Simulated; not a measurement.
# Rb2Cl6Re, PBE: a self-consistent calculation at fixed positions

Program: an electronic-structure code (development build), plane waves with its own PAW datasets. The cell is a known structure type with other elements put in, at an estimated volume. It was generated, and needn't be a real material.

## Input

Lengths are in Å, energies in eV and positions fractional. Keys for the starting density, mixing and convergence are left out.

```yaml
crystal:
  lattice:
    - [0.0, 5.035214, 5.035214]
    - [5.035214, 0.0, 5.035214]
    - [5.035214, 5.035214, 0.0]
  atoms:
    - { symbol: Rb, position: [0.25, 0.25, 0.25] }
    - { symbol: Rb, position: [0.75, 0.75, 0.75] }
    - { symbol: Cl, position: [0.7698, 0.2302, 0.2302] }
    - { symbol: Cl, position: [0.2302, 0.7698, 0.2302] }
    - { symbol: Cl, position: [0.2302, 0.7698, 0.7698] }
    - { symbol: Cl, position: [0.7698, 0.2302, 0.7698] }
    - { symbol: Cl, position: [0.2302, 0.2302, 0.7698] }
    - { symbol: Cl, position: [0.7698, 0.7698, 0.2302] }
    - { symbol: Re, position: [0.0, 0.0, 0.0] }
kpoints:
  mp_grid: { grid: [3, 3, 3], shift: [0.0, 0.0, 0.0] }
magnetization:
  spin_polarized: false
scf:
  occupations: { method: fermi_dirac }
  lower_state_search: "off"
hamiltonian:
  pseudopotentials: { kind: paw }
  xc: pbe
basis:
  ecutwfc: 420
```

## Result

- Free energy: -23890.8711 eV per cell, -2654.5412 eV per atom (its zero depends on the PAW datasets)
- Energy extrapolated to zero smearing: -23890.7062 eV per cell
- Valence electrons: 75
- k-points at the start of the run: 4
- Spin: not polarised

Electrons near each atom are the smooth valence density's integral over a sphere (radii in Å: Rb 1.40, Cl 1.28, Re 1.40). The spheres may overlap, only waves up to 11 Å⁻¹ are summed, and the values aren't ionic charges.

| Atom | Electrons |
|---|---|
| Rb 1 | 7.44 |
| Rb 2 | 7.44 |
| Cl 3 | 6.28 |
| Cl 4 | 6.28 |
| Cl 5 | 6.28 |
| Cl 6 | 6.28 |
| Cl 7 | 6.28 |
| Cl 8 | 6.28 |
| Re 9 | 13.83 |

Long-wave Fourier components of the smooth valence density, as its integral over the cell times exp(-iG·r), in electrons:

| h k l | d, Å | Re | Im |
|---|---|---|---|
| 0 0 1 | 5.814 | 16.8 | 0.00 |
| 0 1 0 | 5.814 | 16.8 | 0.00 |
| 1 0 0 | 5.814 | 16.8 | 0.00 |
| 1 1 1 | 5.814 | 16.8 | 0.00 |
| 0 1 1 | 5.035 | 10.1 | 0.00 |
| 1 0 1 | 5.035 | 10.1 | 0.00 |
| 1 1 0 | 5.035 | 10.1 | 0.00 |
| 0 1 -1 | 3.560 | 11.4 | 0.00 |
| 1 0 -1 | 3.560 | 11.4 | 0.00 |
| 1 1 2 | 3.560 | 11.4 | 0.00 |
| 1 2 1 | 3.560 | 11.4 | 0.00 |
| 1 -1 0 | 3.560 | 11.4 | 0.00 |
| 2 1 1 | 3.560 | 11.4 | 0.00 |
| 0 1 2 | 3.036 | 7.38 | 0.00 |

This state isn't known to be the ground state.
